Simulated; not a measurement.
# Zn2W2O8, r2SCAN: a self-consistent calculation at fixed positions

Program: an electronic-structure code (development build), plane waves with its own PAW datasets. The cell is strained, with displaced atoms. It was generated, and needn't be a real material.

## Input

Lengths are in Å, energies in eV and positions fractional. Keys for the starting density, mixing and convergence are left out.

```yaml
crystal:
  lattice:
    - [4.61876202, 0.02394903, 0.00505204]
    - [0.02919134, 5.73155828, -0.01930819]
    - [-0.04822498, -0.01690692, 4.9139983]
  atoms:
    - { symbol: Zn, position: [0.49703154, 0.67988836, 0.26159996] }
    - { symbol: Zn, position: [0.49647398, 0.31740262, 0.75872158] }
    - { symbol: W, position: [0.99385086, 0.18675667, 0.25299397] }
    - { symbol: W, position: [0.99314299, 0.82002946, 0.75990328] }
    - { symbol: O, position: [0.24957534, 0.36475948, 0.39551638] }
    - { symbol: O, position: [0.75668922, 0.36339945, 0.11423781] }
    - { symbol: O, position: [0.75927197, 0.64321198, 0.61500191] }
    - { symbol: O, position: [0.24554192, 0.64593054, 0.88086914] }
    - { symbol: O, position: [0.20372149, 0.89837011, 0.49325408] }
    - { symbol: O, position: [0.81243066, 0.90824764, 0.01295834] }
    - { symbol: O, position: [0.8132071, 0.10838035, 0.52107152] }
    - { symbol: O, position: [0.20302502, 0.1115121, 0.97405726] }
kpoints:
  mp_grid: { grid: [4, 3, 4], shift: [0.5, 0.5, 0.5] }
magnetization:
  spin_polarized: false
scf:
  occupations: { method: fermi_dirac }
  lower_state_search: "off"
hamiltonian:
  pseudopotentials: { kind: paw }
  xc: r2scan
basis:
  ecutwfc: 500
```

## Result

- Free energy: -31991.1902 eV per cell, -2665.9325 eV per atom (its zero depends on the PAW datasets)
- Energy extrapolated to zero smearing: -31991.1902 eV per cell
- Valence electrons: 100
- k-points at the start of the run: 24
- Spin: not polarised

Electrons near each atom are the smooth valence density's integral over a sphere (radii in Å: Zn 1.40, W 1.40, O 0.95). The spheres may overlap, only waves up to 11 Å⁻¹ are summed, and the values aren't ionic charges.

| Atom | Electrons |
|---|---|
| Zn 1 | 11.00 |
| Zn 2 | 11.09 |
| W 3 | 15.67 |
| W 4 | 16.28 |
| O 5 | 5.92 |
| O 6 | 6.03 |
| O 7 | 6.02 |
| O 8 | 6.02 |
| O 9 | 6.01 |
| O 10 | 6.21 |
| O 11 | 6.10 |
| O 12 | 5.99 |

Long-wave Fourier components of the smooth valence density, as its integral over the cell times exp(-iG·r), in electrons:

| h k l | d, Å | Re | Im |
|---|---|---|---|
| 0 1 0 | 5.731 | 3.88 | -0.62 |
| 0 0 1 | 4.914 | -0.13 | 1.37 |
| 1 0 0 | 4.618 | 8.22 | -0.11 |
| 0 1 -1 | 3.743 | 8.80 | -1.84 |
| 0 1 1 | 3.718 | -7.54 | 0.44 |
| 1 1 0 | 3.614 | 19.6 | 0.17 |
| 1 -1 0 | 3.578 | 19.1 | 0.47 |
| 1 0 -1 | 3.380 | -0.11 | 0.01 |
| 1 0 1 | 3.351 | 1.16 | 0.81 |
| 1 1 -1 | 2.927 | 27.8 | 2.44 |
| 1 1 1 | 2.896 | -27.0 | 1.04 |
| 1 -1 -1 | 2.896 | -27.6 | -2.83 |
| 1 -1 1 | 2.889 | 27.3 | -0.45 |
| 0 2 0 | 2.866 | -18.5 | 0.00 |

This state isn't known to be the ground state.
